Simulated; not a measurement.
# Be7As2Zn2, PBE: a self-consistent calculation at fixed positions

Program: an electronic-structure code (development build), plane waves with its own PAW datasets. The cell is a known structure type with other elements put in, at an estimated volume. It was generated, and needn't be a real material.

## Input

Lengths are in Å, energies in eV and positions fractional. Keys for the starting density, mixing and convergence are left out.

```yaml
crystal:
  lattice:
    - [3.248707, 4.197562, 0.0]
    - [3.248707, -4.197562, 0.0]
    - [1.12709, 0.0, -4.561196]
  atoms:
    - { symbol: Be, position: [0.395, 0.065, 0.292] }
    - { symbol: Be, position: [0.935, 0.605, 0.708] }
    - { symbol: Be, position: [0.605, 0.935, 0.708] }
    - { symbol: Be, position: [0.065, 0.395, 0.292] }
    - { symbol: As, position: [0.23, 0.23, 0.108] }
    - { symbol: As, position: [0.77, 0.77, 0.892] }
    - { symbol: Be, position: [0.406, 0.406, 0.761] }
    - { symbol: Be, position: [0.594, 0.594, 0.239] }
    - { symbol: Be, position: [0.0, 0.0, 0.0] }
    - { symbol: Zn, position: [0.303, 0.697, 0.5] }
    - { symbol: Zn, position: [0.697, 0.303, 0.5] }
kpoints:
  mp_grid: { grid: [4, 4, 4], shift: [0.5, 0.5, 0.5] }
magnetization:
  spin_polarized: false
scf:
  occupations: { method: fermi_dirac, width: 0.0621 }
  lower_state_search: "off"
hamiltonian:
  pseudopotentials: { kind: paw }
  xc: pbe
basis:
  ecutwfc: 420
```

## Result

- Free energy: -16974.0461 eV per cell, -1543.0951 eV per atom (its zero depends on the PAW datasets)
- Energy extrapolated to zero smearing: -16974.0317 eV per cell
- Valence electrons: 68
- k-points at the start of the run: 20
- Spin: not polarised

Electrons near each atom are the smooth valence density's integral over a sphere (radii in Å: Be 1.31, As 1.40, Zn 1.40). The spheres may overlap, only waves up to 11 Å⁻¹ are summed, and the values aren't ionic charges.

| Atom | Electrons |
|---|---|
| Be 1 | 3.72 |
| Be 2 | 3.72 |
| Be 3 | 3.72 |
| Be 4 | 3.72 |
| As 5 | 15.67 |
| As 6 | 15.67 |
| Be 7 | 3.12 |
| Be 8 | 3.12 |
| Be 9 | 4.12 |
| Zn 10 | 12.13 |
| Zn 11 | 12.13 |

Long-wave Fourier components of the smooth valence density, as its integral over the cell times exp(-iG·r), in electrons:

| h k l | d, Å | Re | Im |
|---|---|---|---|
| 0 1 0 | 5.043 | -4.14 | 0.00 |
| 1 0 0 | 5.043 | -4.14 | 0.00 |
| 0 0 1 | 4.561 | -0.84 | 0.00 |
| 1 -1 0 | 4.198 | 9.75 | 0.00 |
| 0 1 1 | 3.760 | -5.98 | 0.00 |
| 1 0 1 | 3.760 | -5.98 | 0.00 |
| 1 1 0 | 3.154 | -4.49 | 0.00 |
| 0 1 -1 | 3.100 | 21.8 | 0.00 |
| 1 0 -1 | 3.100 | 21.8 | 0.00 |
| 1 -1 1 | 3.089 | 30.8 | 0.00 |
| 1 -1 -1 | 3.089 | 30.8 | 0.00 |
| 1 1 1 | 2.946 | -35.6 | 0.00 |
| 1 -2 0 | 2.558 | 14.7 | 0.00 |
| 2 -1 0 | 2.558 | 14.7 | 0.00 |

This state isn't known to be the ground state.
